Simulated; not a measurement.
# LaO3Mn, PBE: a self-consistent calculation at fixed positions

Program: an electronic-structure code (development build), plane waves with its own PAW datasets. The cell matches entry 1542145 of the Crystallography Open Database, at 0.995 times its volume per atom.

## Input

Lengths are in Å, energies in eV and positions fractional. Keys for the starting density, mixing and convergence are left out.

```yaml
crystal:
  lattice:
    - [3.872876, 0.0, 0.0]
    - [0.0, 3.872876, 0.0]
    - [0.0, 0.0, 3.872876]
  atoms:
    - { symbol: La, position: [0.0, 0.0, 0.0] }
    - { symbol: O, position: [0.5, 0.5, 0.0] }
    - { symbol: O, position: [0.0, 0.5, 0.5] }
    - { symbol: O, position: [0.5, 0.0, 0.5] }
    - { symbol: Mn, position: [0.5, 0.5, 0.5] }
kpoints:
  mp_grid: { grid: [5, 5, 5], shift: [0.5, 0.5, 0.5] }
magnetization:
  spin_polarized: false
scf:
  occupations: { method: fermi_dirac }
  lower_state_search: "off"
hamiltonian:
  pseudopotentials: { kind: paw }
  xc: pbe
basis:
  ecutwfc: 420
```

## Result

- Free energy: -11855.7778 eV per cell, -2371.1556 eV per atom (its zero depends on the PAW datasets)
- Energy extrapolated to zero smearing: -11855.6863 eV per cell
- Valence electrons: 44
- k-points at the start of the run: 10
- Spin: not polarised

Electrons near each atom are the smooth valence density's integral over a sphere (radii in Å: La 1.40, O 0.95, Mn 1.40). The spheres may overlap, only waves up to 11 Å⁻¹ are summed, and the values aren't ionic charges.

| Atom | Electrons |
|---|---|
| La 1 | 8.10 |
| O 2 | 5.70 |
| O 3 | 5.70 |
| O 4 | 5.70 |
| Mn 5 | 15.71 |

Long-wave Fourier components of the smooth valence density, as its integral over the cell times exp(-iG·r), in electrons:

| h k l | d, Å | Re | Im |
|---|---|---|---|
| 0 0 1 | 3.873 | -11.1 | 0.00 |
| 0 1 0 | 3.873 | -11.1 | 0.00 |
| 1 0 0 | 3.873 | -11.1 | 0.00 |
| 0 1 1 | 2.739 | 8.90 | 0.00 |
| 0 1 -1 | 2.739 | 8.90 | 0.00 |
| 1 0 1 | 2.739 | 8.90 | 0.00 |
| 1 0 -1 | 2.739 | 8.90 | 0.00 |
| 1 1 0 | 2.739 | 8.90 | 0.00 |
| 1 -1 0 | 2.739 | 8.90 | 0.00 |
| 1 1 1 | 2.236 | 4.22 | 0.00 |
| 1 1 -1 | 2.236 | 4.22 | 0.00 |
| 1 -1 1 | 2.236 | 4.22 | 0.00 |
| 1 -1 -1 | 2.236 | 4.22 | 0.00 |
| 0 0 2 | 1.936 | 17.0 | 0.00 |

This state isn't known to be the ground state.
